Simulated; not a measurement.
# Co2V4O8, r2SCAN: a self-consistent calculation at fixed positions

Program: an electronic-structure code (development build), plane waves with its own PAW datasets. The cell is a known structure type with other elements put in, at an estimated volume. It was generated, and needn't be a real material.

## Input

Lengths are in Å, energies in eV and positions fractional. Keys for the starting density, mixing and convergence are left out.

```yaml
crystal:
  lattice:
    - [0.0, 4.09554042, 4.09554042]
    - [4.09554042, 0.0, 4.09554042]
    - [4.09554042, 4.09554042, 0.0]
  atoms:
    - { symbol: Co, position: [0.125, 0.125, 0.125] }
    - { symbol: Co, position: [0.875, 0.875, 0.875] }
    - { symbol: V, position: [0.5, 0.5, 0.5] }
    - { symbol: V, position: [0.0, 0.5, 0.5] }
    - { symbol: V, position: [0.5, 0.5, 0.0] }
    - { symbol: V, position: [0.5, 0.0, 0.5] }
    - { symbol: O, position: [0.2607, 0.2607, 0.2607] }
    - { symbol: O, position: [0.2821, 0.7393, 0.7393] }
    - { symbol: O, position: [0.2607, 0.2607, 0.7179] }
    - { symbol: O, position: [0.7393, 0.2821, 0.7393] }
    - { symbol: O, position: [0.7179, 0.2607, 0.2607] }
    - { symbol: O, position: [0.7393, 0.7393, 0.7393] }
    - { symbol: O, position: [0.2607, 0.7179, 0.2607] }
    - { symbol: O, position: [0.7393, 0.7393, 0.2821] }
kpoints:
  mp_grid: { grid: [4, 4, 4], shift: [0.0, 0.0, 0.0] }
magnetization:
  spin_polarized: false
scf:
  occupations: { method: fermi_dirac, width: 0.0188 }
  lower_state_search: "off"
hamiltonian:
  pseudopotentials: { kind: paw }
  xc: r2scan
basis:
  ecutwfc: 500
```

## Result

- Free energy: -26485.2767 eV per cell, -1891.8055 eV per atom (its zero depends on the PAW datasets)
- Energy extrapolated to zero smearing: -26485.2646 eV per cell
- Valence electrons: 134
- k-points at the start of the run: 8
- Spin: not polarised

Electrons near each atom are the smooth valence density's integral over a sphere (radii in Å: Co 1.39, V 1.40, O 0.95). The spheres may overlap, only waves up to 11 Å⁻¹ are summed, and the values aren't ionic charges.

| Atom | Electrons |
|---|---|
| Co 1 | 17.10 |
| Co 2 | 17.10 |
| V 3 | 13.28 |
| V 4 | 13.28 |
| V 5 | 13.28 |
| V 6 | 13.28 |
| O 7 | 5.83 |
| O 8 | 5.83 |
| O 9 | 5.83 |
| O 10 | 5.83 |
| O 11 | 5.83 |
| O 12 | 5.83 |
| O 13 | 5.83 |
| O 14 | 5.83 |

Long-wave Fourier components of the smooth valence density, as its integral over the cell times exp(-iG·r), in electrons:

| h k l | d, Å | Re | Im |
|---|---|---|---|
| 0 0 1 | 4.729 | -4.36 | 0.00 |
| 0 1 0 | 4.729 | -4.36 | 0.00 |
| 1 0 0 | 4.729 | -4.36 | 0.00 |
| 1 1 1 | 4.729 | 4.36 | 0.00 |
| 0 1 -1 | 2.896 | 25.3 | 0.00 |
| 1 0 -1 | 2.896 | 25.3 | 0.00 |
| 1 1 2 | 2.896 | -25.3 | 0.00 |
| 1 2 1 | 2.896 | -25.3 | 0.00 |
| 1 -1 0 | 2.896 | 25.3 | 0.00 |
| 2 1 1 | 2.896 | -25.3 | 0.00 |
| 0 1 2 | 2.470 | -29.1 | 0.00 |
| 0 2 1 | 2.470 | -29.1 | 0.00 |
| 1 0 2 | 2.470 | -29.1 | 0.00 |
| 1 1 -1 | 2.470 | 29.1 | 0.00 |

This state isn't known to be the ground state.
